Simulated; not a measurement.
# Ag2Be4, PBE: a self-consistent calculation at fixed positions

Program: an electronic-structure code (development build), plane waves with its own PAW datasets. The cell matches entry 1509229 of the Crystallography Open Database, at 1.001 times its volume per atom.

## Input

Lengths are in Å, energies in eV and positions fractional. Keys for the starting density, mixing and convergence are left out.

```yaml
crystal:
  lattice:
    - [0.0, 3.15075, 3.15075]
    - [3.15075, 0.0, 3.15075]
    - [3.15075, 3.15075, 0.0]
  atoms:
    - { symbol: Ag, position: [0.0, 0.0, 0.0] }
    - { symbol: Ag, position: [0.25, 0.25, 0.25] }
    - { symbol: Be, position: [0.625, 0.625, 0.625] }
    - { symbol: Be, position: [0.125, 0.625, 0.625] }
    - { symbol: Be, position: [0.625, 0.625, 0.125] }
    - { symbol: Be, position: [0.625, 0.125, 0.625] }
kpoints:
  mp_grid: { grid: [5, 5, 5], shift: [0.0, 0.0, 0.0] }
magnetization:
  spin_polarized: false
scf:
  occupations: { method: fermi_dirac, width: 0.1087 }
  lower_state_search: "off"
hamiltonian:
  pseudopotentials: { kind: paw }
  xc: pbe
basis:
  ecutwfc: 420
```

## Result

- Free energy: -15551.9462 eV per cell, -2591.9910 eV per atom (its zero depends on the PAW datasets)
- Energy extrapolated to zero smearing: -15551.9175 eV per cell
- Valence electrons: 46
- k-points at the start of the run: 10
- Spin: not polarised

Electrons near each atom are the smooth valence density's integral over a sphere (radii in Å: Ag 1.40, Be 1.31). The spheres may overlap, only waves up to 11 Å⁻¹ are summed, and the values aren't ionic charges.

| Atom | Electrons |
|---|---|
| Ag 1 | 18.40 |
| Ag 2 | 18.40 |
| Be 3 | 2.22 |
| Be 4 | 2.22 |
| Be 5 | 2.22 |
| Be 6 | 2.22 |

Long-wave Fourier components of the smooth valence density, as its integral over the cell times exp(-iG·r), in electrons:

| h k l | d, Å | Re | Im |
|---|---|---|---|
| 0 1 0 | 3.638 | 12.9 | -12.9 |
| 1 0 0 | 3.638 | 12.9 | -12.9 |
| 0 0 1 | 3.638 | 12.9 | -12.9 |
| 1 1 1 | 3.638 | 12.9 | 12.9 |
| 1 -1 0 | 2.228 | 19.1 | 0.00 |
| 0 1 -1 | 2.228 | 19.1 | 0.00 |
| 1 0 -1 | 2.228 | 19.1 | 0.00 |
| 1 2 1 | 2.228 | 19.1 | 0.00 |
| 2 1 1 | 2.228 | 19.1 | 0.00 |
| 1 1 2 | 2.228 | 19.1 | 0.00 |
| 0 1 2 | 1.900 | 7.67 | 7.67 |
| 0 2 1 | 1.900 | 7.67 | 7.67 |
| 1 0 2 | 1.900 | 7.67 | 7.67 |
| 1 1 -1 | 1.900 | 7.67 | -7.67 |

This state isn't known to be the ground state.
